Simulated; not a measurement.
# Si2Mg, LDA: a self-consistent calculation at fixed positions

Program: an electronic-structure code (development build), plane waves with its own PAW datasets. The cell is a known structure type with other elements put in, then strained and with its atoms displaced. It was generated, and needn't be a real material.

## Input

Lengths are in Å, energies in eV and positions fractional. Keys for the starting density, mixing and convergence are left out.

```yaml
crystal:
  lattice:
    - [3.495858, -0.052466, 0.033062]
    - [-1.793366, 2.966628, 0.039178]
    - [0.039005, 0.07589, 4.022303]
  atoms:
    - { symbol: Si, position: [0.324183, 0.611158, 0.485172] }
    - { symbol: Si, position: [0.663676, 0.305362, 0.484441] }
    - { symbol: Mg, position: [0.951631, 0.977876, 0.991867] }
kpoints:
  mp_grid: { grid: [6, 6, 5], shift: [0.5, 0.0, 0.0] }
magnetization:
  spin_polarized: false
scf:
  occupations: { method: fermi_dirac }
  lower_state_search: "off"
hamiltonian:
  pseudopotentials: { kind: paw }
  xc: lda
basis:
  ecutwfc: 420
```

## Result

- Free energy: -3115.8307 eV per cell, -1038.6102 eV per atom (its zero depends on the PAW datasets)
- Energy extrapolated to zero smearing: -3115.8124 eV per cell
- Valence electrons: 18
- k-points at the start of the run: 90
- Spin: not polarised

Electrons near each atom are the smooth valence density's integral over a sphere (radii in Å: Si 1.40, Mg 1.40). The spheres may overlap, only waves up to 11 Å⁻¹ are summed, and the values aren't ionic charges.

| Atom | Electrons |
|---|---|
| Si 1 | 4.61 |
| Si 2 | 4.60 |
| Mg 3 | 9.19 |

Long-wave Fourier components of the smooth valence density, as its integral over the cell times exp(-iG·r), in electrons:

| h k l | d, Å | Re | Im |
|---|---|---|---|
| 0 0 1 | 4.020 | 3.90 | 0.01 |
| 1 -1 0 | 3.045 | 5.99 | 1.45 |
| 1 0 0 | 2.963 | 5.62 | 2.09 |
| 0 1 0 | 2.938 | 5.70 | 0.63 |
| 1 -1 -1 | 2.430 | 6.80 | 0.58 |
| 1 0 1 | 2.428 | 6.52 | 2.30 |
| 1 -1 1 | 2.424 | 6.69 | 1.31 |
| 0 1 1 | 2.416 | 6.84 | 1.42 |
| 1 0 -1 | 2.345 | 6.49 | 1.55 |
| 0 1 -1 | 2.330 | 6.71 | 0.63 |
| 0 0 2 | 2.010 | 5.93 | 0.63 |
| 2 -1 0 | 1.747 | 4.30 | 2.43 |
| 1 -2 0 | 1.732 | 4.88 | 0.30 |
| 1 0 2 | 1.692 | 4.75 | 2.02 |

This state isn't known to be the ground state.
